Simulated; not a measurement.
# In2Tl2Se4, r2SCAN: a self-consistent calculation at fixed positions

Program: an electronic-structure code (development build), plane waves with its own PAW datasets. The cell is a slab in vacuum. It was generated, and needn't be a real material.

## Input

Lengths are in Å, energies in eV and positions fractional. Keys for the starting density, mixing and convergence are left out.

```yaml
crystal:
  lattice:
    - [17.122793, 0.0, 0.0]
    - [0.183678, 6.906123, 0.0]
    - [0.0, 0.0, 10.593033]
  atoms:
    - { symbol: In, position: [0.50619, 0.083046, 0.115051] }
    - { symbol: In, position: [0.004729, 0.597151, 0.121819] }
    - { symbol: Tl, position: [0.188455, 0.204523, 0.037724] }
    - { symbol: Tl, position: [0.691082, 0.733214, 0.040349] }
    - { symbol: Se, position: [0.366658, 0.957837, 0.171534] }
    - { symbol: Se, position: [0.989356, 0.212363, 0.092121] }
    - { symbol: Se, position: [0.153081, 0.721772, 0.09615] }
    - { symbol: Se, position: [0.522263, 0.468695, 0.158154] }
kpoints:
  mp_grid: { grid: [1, 3, 1], shift: [0.5, 0.0, 0.0] }
magnetization:
  spin_polarized: false
scf:
  occupations: { method: fermi_dirac }
  lower_state_search: "off"
hamiltonian:
  pseudopotentials: { kind: paw }
  xc: r2scan
basis:
  ecutwfc: 500
```

## Result

- Free energy: -56049.3439 eV per cell, -7006.1680 eV per atom (its zero depends on the PAW datasets)
- Energy extrapolated to zero smearing: -56049.2231 eV per cell
- Valence electrons: 116
- k-points at the start of the run: 2
- Spin: not polarised

Electrons near each atom are the smooth valence density's integral over a sphere (radii in Å: In 1.40, Tl 1.40, Se 1.40). The spheres may overlap, only waves up to 11 Å⁻¹ are summed, and the values aren't ionic charges.

| Atom | Electrons |
|---|---|
| In 1 | 11.27 |
| In 2 | 11.23 |
| Tl 3 | 11.08 |
| Tl 4 | 11.07 |
| Se 5 | 14.74 |
| Se 6 | 14.76 |
| Se 7 | 14.75 |
| Se 8 | 14.72 |

Long-wave Fourier components of the smooth valence density, as its integral over the cell times exp(-iG·r), in electrons:

| h k l | d, Å | Re | Im |
|---|---|---|---|
| 1 0 0 | 17.117 | -1.23 | -21.6 |
| 0 0 1 | 10.593 | 82.9 | -66.5 |
| 1 0 1 | 9.008 | -7.79 | -5.53 |
| 1 0 -1 | 9.008 | 21.4 | -21.8 |
| 2 0 0 | 8.558 | 29.9 | -18.9 |
| 0 1 0 | 6.906 | 3.00 | 2.10 |
| 2 0 1 | 6.657 | 14.1 | -47.8 |
| 2 0 -1 | 6.657 | 18.2 | 6.12 |
| 1 1 0 | 6.464 | -13.3 | -15.2 |
| 1 -1 0 | 6.346 | -7.19 | -11.6 |
| 0 1 1 | 5.785 | 4.12 | -0.45 |
| 0 1 -1 | 5.785 | -0.16 | 2.02 |
| 3 0 0 | 5.706 | -1.58 | -3.50 |
| 1 1 1 | 5.518 | -19.9 | -9.03 |

This state isn't known to be the ground state.
